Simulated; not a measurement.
# Au2Rb2Sb6, PBEsol: a self-consistent calculation at fixed positions

Program: an electronic-structure code (development build), plane waves with its own PAW datasets. The cell is a known structure type with other elements put in, at an estimated volume. It was generated, and needn't be a real material.

## Input

Lengths are in Å, energies in eV and positions fractional. Keys for the starting density, mixing and convergence are left out.

```yaml
crystal:
  lattice:
    - [3.080206, 3.623148, 5.391703]
    - [3.080206, -3.623148, 5.391703]
    - [7.970743, 0.0, 0.0]
  atoms:
    - { symbol: Au, position: [0.0, 0.0, 0.0] }
    - { symbol: Au, position: [0.5, 0.5, 0.5] }
    - { symbol: Rb, position: [0.7328, 0.7328, 0.7643] }
    - { symbol: Rb, position: [0.2672, 0.2672, 0.2357] }
    - { symbol: Sb, position: [0.27012, 0.80132, 0.18228] }
    - { symbol: Sb, position: [0.19868, 0.72988, 0.81772] }
    - { symbol: Sb, position: [0.72988, 0.19868, 0.81772] }
    - { symbol: Sb, position: [0.80132, 0.27012, 0.18228] }
    - { symbol: Sb, position: [0.71716, 0.71716, 0.35074] }
    - { symbol: Sb, position: [0.28284, 0.28284, 0.64926] }
kpoints:
  mp_grid: { grid: [3, 3, 3], shift: [0.5, 0.5, 0.0] }
magnetization:
  spin_polarized: false
scf:
  occupations: { method: methfessel_paxton, width: 0.0848 }
  lower_state_search: "off"
hamiltonian:
  pseudopotentials: { kind: paw }
  xc: pbesol
basis:
  ecutwfc: 420
```

## Result

- Free energy: -70891.1198 eV per cell, -7089.1120 eV per atom (its zero depends on the PAW datasets)
- Energy extrapolated to zero smearing: -70891.1191 eV per cell
- Valence electrons: 146
- k-points at the start of the run: 10
- Spin: not polarised

Electrons near each atom are the smooth valence density's integral over a sphere (radii in Å: Au 1.40, Rb 1.40, Sb 1.40). The spheres may overlap, only waves up to 11 Å⁻¹ are summed, and the values aren't ionic charges.

| Atom | Electrons |
|---|---|
| Au 1 | 18.47 |
| Au 2 | 18.22 |
| Rb 3 | 7.49 |
| Rb 4 | 7.49 |
| Sb 5 | 13.12 |
| Sb 6 | 13.12 |
| Sb 7 | 13.12 |
| Sb 8 | 13.12 |
| Sb 9 | 13.16 |
| Sb 10 | 13.16 |

Long-wave Fourier components of the smooth valence density, as its integral over the cell times exp(-iG·r), in electrons:

| h k l | d, Å | Re | Im |
|---|---|---|---|
| 0 0 1 | 6.921 | 7.55 | 0.00 |
| 0 1 0 | 6.014 | -1.96 | 0.00 |
| 1 0 0 | 6.014 | -1.96 | 0.00 |
| 1 1 1 | 5.904 | 6.14 | 0.00 |
| 1 1 0 | 5.392 | 41.0 | 0.00 |
| 0 1 1 | 5.328 | 42.1 | 0.00 |
| 1 0 1 | 5.328 | 42.1 | 0.00 |
| 0 1 -1 | 4.022 | 27.6 | 0.00 |
| 1 0 -1 | 4.022 | 27.6 | 0.00 |
| 1 1 2 | 3.930 | 13.9 | 0.00 |
| 1 -1 0 | 3.623 | 17.5 | 0.00 |
| 1 2 1 | 3.594 | 15.4 | 0.00 |
| 2 1 1 | 3.594 | 15.4 | 0.00 |
| 1 1 -1 | 3.495 | 44.6 | 0.00 |

This state isn't known to be the ground state.
